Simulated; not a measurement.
# In2ZnTe4, r2SCAN: a self-consistent calculation at fixed positions

Program: an electronic-structure code (development build), plane waves with its own PAW datasets. The cell matches entry 1537378 of the Crystallography Open Database, at 1.026 times its volume per atom.

## Input

Lengths are in Å, energies in eV and positions fractional. Keys for the starting density, mixing and convergence are left out.

```yaml
crystal:
  lattice:
    - [0.0, 6.175322, 0.0]
    - [6.175322, 0.0, 0.0]
    - [3.087661, 3.087661, -6.173305]
  atoms:
    - { symbol: In, position: [0.5, 0.5, 0.0] }
    - { symbol: In, position: [0.75, 0.25, 0.5] }
    - { symbol: Zn, position: [0.0, 0.0, 0.0] }
    - { symbol: Te, position: [0.375, 0.375, 0.75] }
    - { symbol: Te, position: [0.625, 0.125, 0.25] }
    - { symbol: Te, position: [0.875, 0.875, 0.75] }
    - { symbol: Te, position: [0.125, 0.625, 0.25] }
kpoints:
  mp_grid: { grid: [3, 3, 3], shift: [0.0, 0.0, 0.5] }
magnetization:
  spin_polarized: false
scf:
  occupations: { method: gaussian, width: 0.0165 }
  lower_state_search: "off"
hamiltonian:
  pseudopotentials: { kind: paw }
  xc: r2scan
basis:
  ecutwfc: 500
```

## Result

- Free energy: -42531.4219 eV per cell, -6075.9174 eV per atom (its zero depends on the PAW datasets)
- Energy extrapolated to zero smearing: -42531.4219 eV per cell
- Valence electrons: 102
- k-points at the start of the run: 6
- Spin: not polarised

Electrons near each atom are the smooth valence density's integral over a sphere (radii in Å: In 1.40, Zn 1.40, Te 1.40). The spheres may overlap, only waves up to 11 Å⁻¹ are summed, and the values aren't ionic charges.

| Atom | Electrons |
|---|---|
| In 1 | 11.62 |
| In 2 | 11.63 |
| Zn 3 | 11.17 |
| Te 4 | 14.22 |
| Te 5 | 14.22 |
| Te 6 | 14.22 |
| Te 7 | 14.22 |

Long-wave Fourier components of the smooth valence density, as its integral over the cell times exp(-iG·r), in electrons:

| h k l | d, Å | Re | Im |
|---|---|---|---|
| 0 0 1 | 6.173 | 10.8 | 0.00 |
| 0 1 0 | 5.523 | -0.13 | -10.6 |
| 0 1 1 | 5.523 | -0.13 | 10.6 |
| 1 0 0 | 5.523 | -0.13 | 10.6 |
| 1 0 1 | 5.523 | -0.13 | -10.6 |
| 1 1 1 | 4.367 | 9.70 | 0.00 |
| 1 -1 0 | 4.367 | 9.70 | 0.00 |
| 1 1 0 | 3.565 | 26.4 | 43.1 |
| 1 1 2 | 3.565 | 26.4 | -43.1 |
| 1 -1 1 | 3.565 | 26.4 | 43.1 |
| 1 -1 -1 | 3.565 | 26.4 | -43.1 |
| 0 1 2 | 3.425 | 0.66 | -8.21 |
| 0 1 -1 | 3.425 | 0.66 | 8.21 |
| 1 0 2 | 3.425 | 0.66 | 8.21 |

This state isn't known to be the ground state.
